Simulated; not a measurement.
# Fe2RuBe2, a composed functional: a self-consistent calculation at fixed positions

Program: an electronic-structure code (development build), plane waves with its own PAW datasets. The cell is a known structure type with other elements put in, at an estimated volume. It was generated, and needn't be a real material.

## Input

Lengths are in Å, energies in eV and positions fractional. Keys for the starting density, mixing and convergence are left out.

```yaml
crystal:
  lattice:
    - [0.0, 3.299796, 0.0]
    - [3.299796, 0.0, 0.0]
    - [1.649898, 1.649898, -4.37961]
  atoms:
    - { symbol: Fe, position: [0.75, 0.25, 0.5] }
    - { symbol: Fe, position: [0.25, 0.75, 0.5] }
    - { symbol: Ru, position: [0.0, 0.0, 0.0] }
    - { symbol: Be, position: [0.375, 0.375, 0.25] }
    - { symbol: Be, position: [0.625, 0.625, 0.75] }
kpoints:
  mp_grid: { grid: [6, 6, 4], shift: [0.0, 0.0, 0.5] }
magnetization:
  spin_polarized: false
scf:
  occupations: { method: fermi_dirac }
  lower_state_search: "off"
hamiltonian:
  pseudopotentials: { kind: paw }
  xc:
    exchange: { pbe: { weight: 1.0, kappa: 0.532, mu: 0.2521 } }
    correlation: lyp
basis:
  ecutwfc: 420
```

## Result

- Free energy: -15046.3096 eV per cell, -3009.2619 eV per atom (its zero depends on the PAW datasets)
- Energy extrapolated to zero smearing: -15046.1991 eV per cell
- Valence electrons: 52
- k-points at the start of the run: 42
- Spin: not polarised

Electrons near each atom are the smooth valence density's integral over a sphere (radii in Å: Fe 1.40, Ru 1.40, Be 1.31). The spheres may overlap, only waves up to 11 Å⁻¹ are summed, and the values aren't ionic charges.

| Atom | Electrons |
|---|---|
| Fe 1 | 16.82 |
| Fe 2 | 16.82 |
| Ru 3 | 15.12 |
| Be 4 | 3.42 |
| Be 5 | 3.42 |

Long-wave Fourier components of the smooth valence density, as its integral over the cell times exp(-iG·r), in electrons:

| h k l | d, Å | Re | Im |
|---|---|---|---|
| 0 0 1 | 4.380 | -14.7 | 0.00 |
| 0 1 0 | 3.088 | 8.90 | 0.00 |
| 0 1 1 | 3.088 | 8.90 | 0.00 |
| 1 0 0 | 3.088 | 8.90 | 0.00 |
| 1 0 1 | 3.088 | 8.90 | 0.00 |
| 1 1 1 | 2.333 | -11.4 | 0.00 |
| 1 -1 0 | 2.333 | -11.4 | 0.00 |
| 0 0 2 | 2.190 | 24.5 | 0.00 |
| 0 1 2 | 2.187 | 7.04 | 0.00 |
| 0 1 -1 | 2.187 | 7.04 | 0.00 |
| 1 0 2 | 2.187 | 7.04 | 0.00 |
| 1 0 -1 | 2.187 | 7.04 | 0.00 |
| 1 1 0 | 2.059 | 23.2 | 0.00 |
| 1 1 2 | 2.059 | 23.2 | 0.00 |

This state isn't known to be the ground state.
